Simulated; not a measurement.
# Li2S2O6F2, r2SCAN: a self-consistent calculation at fixed positions

Program: an electronic-structure code (development build), plane waves with its own PAW datasets. The cell is strained, with displaced atoms. It was generated, and needn't be a real material.

## Input

Lengths are in Å, energies in eV and positions fractional. Keys for the starting density, mixing and convergence are left out.

```yaml
crystal:
  lattice:
    - [4.316525, 3.860779, -0.061755]
    - [4.303258, -3.845911, 0.044761]
    - [0.00991, 0.069613, -5.096206]
  atoms:
    - { symbol: Li, position: [0.199956, 0.80959, 0.995152] }
    - { symbol: Li, position: [0.808074, 0.191291, 0.998408] }
    - { symbol: S, position: [0.293352, 0.293697, 0.73059] }
    - { symbol: S, position: [0.713547, 0.711001, 0.268774] }
    - { symbol: O, position: [0.537832, 0.211598, 0.78796] }
    - { symbol: O, position: [0.787523, 0.472896, 0.22163] }
    - { symbol: O, position: [0.46142, 0.793788, 0.217681] }
    - { symbol: O, position: [0.20936, 0.533656, 0.776336] }
    - { symbol: F, position: [0.269825, 0.278058, 0.424686] }
    - { symbol: F, position: [0.725959, 0.728184, 0.578988] }
    - { symbol: O, position: [0.122364, 0.134206, 0.829521] }
    - { symbol: O, position: [0.867013, 0.870287, 0.168316] }
kpoints:
  mp_grid: { grid: [3, 3, 4], shift: [0.5, 0.0, 0.0] }
magnetization:
  spin_polarized: false
scf:
  occupations: { method: gaussian, width: 0.0306 }
  lower_state_search: "off"
hamiltonian:
  pseudopotentials: { kind: paw }
  xc: r2scan
basis:
  ecutwfc: 500
```

## Result

- Free energy: -7254.1588 eV per cell, -604.5132 eV per atom (its zero depends on the PAW datasets)
- Energy extrapolated to zero smearing: -7254.1588 eV per cell
- Valence electrons: 68
- k-points at the start of the run: 19
- Spin: not polarised

Electrons near each atom are the smooth valence density's integral over a sphere (radii in Å: Li 1.40, S 1.32, O 0.95, F 0.96). The spheres may overlap, only waves up to 11 Å⁻¹ are summed, and the values aren't ionic charges.

| Atom | Electrons |
|---|---|
| Li 1 | 3.28 |
| Li 2 | 3.33 |
| S 3 | 9.81 |
| S 4 | 10.04 |
| O 5 | 5.92 |
| O 6 | 6.04 |
| O 7 | 5.89 |
| O 8 | 6.01 |
| F 9 | 6.84 |
| F 10 | 6.82 |
| O 11 | 5.92 |
| O 12 | 6.01 |

Long-wave Fourier components of the smooth valence density, as its integral over the cell times exp(-iG·r), in electrons:

| h k l | d, Å | Re | Im |
|---|---|---|---|
| 1 0 0 | 5.754 | -2.77 | 0.22 |
| 0 1 0 | 5.735 | -3.10 | 0.17 |
| 0 0 1 | 5.095 | 1.96 | 0.22 |
| 1 1 0 | 4.310 | -15.0 | 0.11 |
| 1 0 1 | 3.859 | 18.9 | 0.52 |
| 1 -1 0 | 3.852 | 16.0 | 0.71 |
| 0 1 -1 | 3.843 | -9.18 | 0.05 |
| 0 1 1 | 3.775 | 19.9 | -0.32 |
| 1 0 -1 | 3.771 | -9.43 | 0.09 |
| 1 1 1 | 3.297 | 2.16 | 0.39 |
| 1 1 -1 | 3.284 | 24.6 | -0.51 |
| 1 -1 1 | 3.114 | -10.7 | -0.28 |
| 1 -1 -1 | 3.033 | -9.61 | -0.26 |
| 2 0 0 | 2.877 | -16.7 | -0.10 |

This state isn't known to be the ground state.
